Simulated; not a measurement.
# Rh4Si4, PBE: a self-consistent calculation at fixed positions

Program: an electronic-structure code (development build), plane waves with its own PAW datasets. The cell is a slab in vacuum. It was generated, and needn't be a real material.

## Input

Lengths are in Å, energies in eV and positions fractional. Keys for the starting density, mixing and convergence are left out.

```yaml
crystal:
  lattice:
    - [4.473049, 0.0, 0.0]
    - [0.060571, -5.605556, 0.0]
    - [0.0, 0.0, 13.711273]
  atoms:
    - { symbol: Rh, position: [0.841984, 0.827444, 0.061187] }
    - { symbol: Rh, position: [0.349686, 0.489951, 0.090816] }
    - { symbol: Rh, position: [0.149829, 0.814301, 0.251999] }
    - { symbol: Rh, position: [0.649547, 0.151775, 0.219507] }
    - { symbol: Si, position: [0.856511, 0.319392, 0.062695] }
    - { symbol: Si, position: [0.369601, 0.007567, 0.095472] }
    - { symbol: Si, position: [0.140032, 0.326582, 0.254586] }
    - { symbol: Si, position: [0.648322, 0.65045, 0.219106] }
kpoints:
  mp_grid: { grid: [4, 3, 1], shift: [0.0, 0.5, 0.0] }
magnetization:
  spin_polarized: false
scf:
  occupations: { method: fermi_dirac }
  lower_state_search: "off"
hamiltonian:
  pseudopotentials: { kind: paw }
  xc: pbe
basis:
  ecutwfc: 420
```

## Result

- Free energy: -28155.1514 eV per cell, -3519.3939 eV per atom (its zero depends on the PAW datasets)
- Energy extrapolated to zero smearing: -28155.0561 eV per cell
- Valence electrons: 84
- k-points at the start of the run: 7
- Spin: not polarised

Electrons near each atom are the smooth valence density's integral over a sphere (radii in Å: Rh 1.40, Si 1.40). The spheres may overlap, only waves up to 11 Å⁻¹ are summed, and the values aren't ionic charges.

| Atom | Electrons |
|---|---|
| Rh 1 | 16.20 |
| Rh 2 | 16.37 |
| Rh 3 | 16.19 |
| Rh 4 | 16.44 |
| Si 5 | 3.30 |
| Si 6 | 3.58 |
| Si 7 | 3.22 |
| Si 8 | 3.49 |

Long-wave Fourier components of the smooth valence density, as its integral over the cell times exp(-iG·r), in electrons:

| h k l | d, Å | Re | Im |
|---|---|---|---|
| 0 0 1 | 13.711 | 39.5 | -59.0 |
| 0 0 2 | 6.856 | -14.9 | -36.3 |
| 0 1 0 | 5.606 | 5.22 | 10.8 |
| 0 1 1 | 5.189 | 1.32 | -0.14 |
| 0 1 -1 | 5.189 | -8.31 | 13.9 |
| 0 0 3 | 4.570 | -4.26 | -1.10 |
| 1 0 0 | 4.473 | -0.73 | 0.56 |
| 0 1 2 | 4.340 | -8.90 | 8.97 |
| 0 1 -2 | 4.340 | -13.8 | 0.77 |
| 1 0 1 | 4.252 | -3.72 | 5.61 |
| 1 0 -1 | 4.252 | 0.30 | 2.43 |
| 1 0 2 | 3.746 | 3.97 | 10.2 |
| 1 0 -2 | 3.746 | -1.03 | -0.97 |
| 0 1 3 | 3.542 | 5.29 | 23.8 |

This state isn't known to be the ground state.
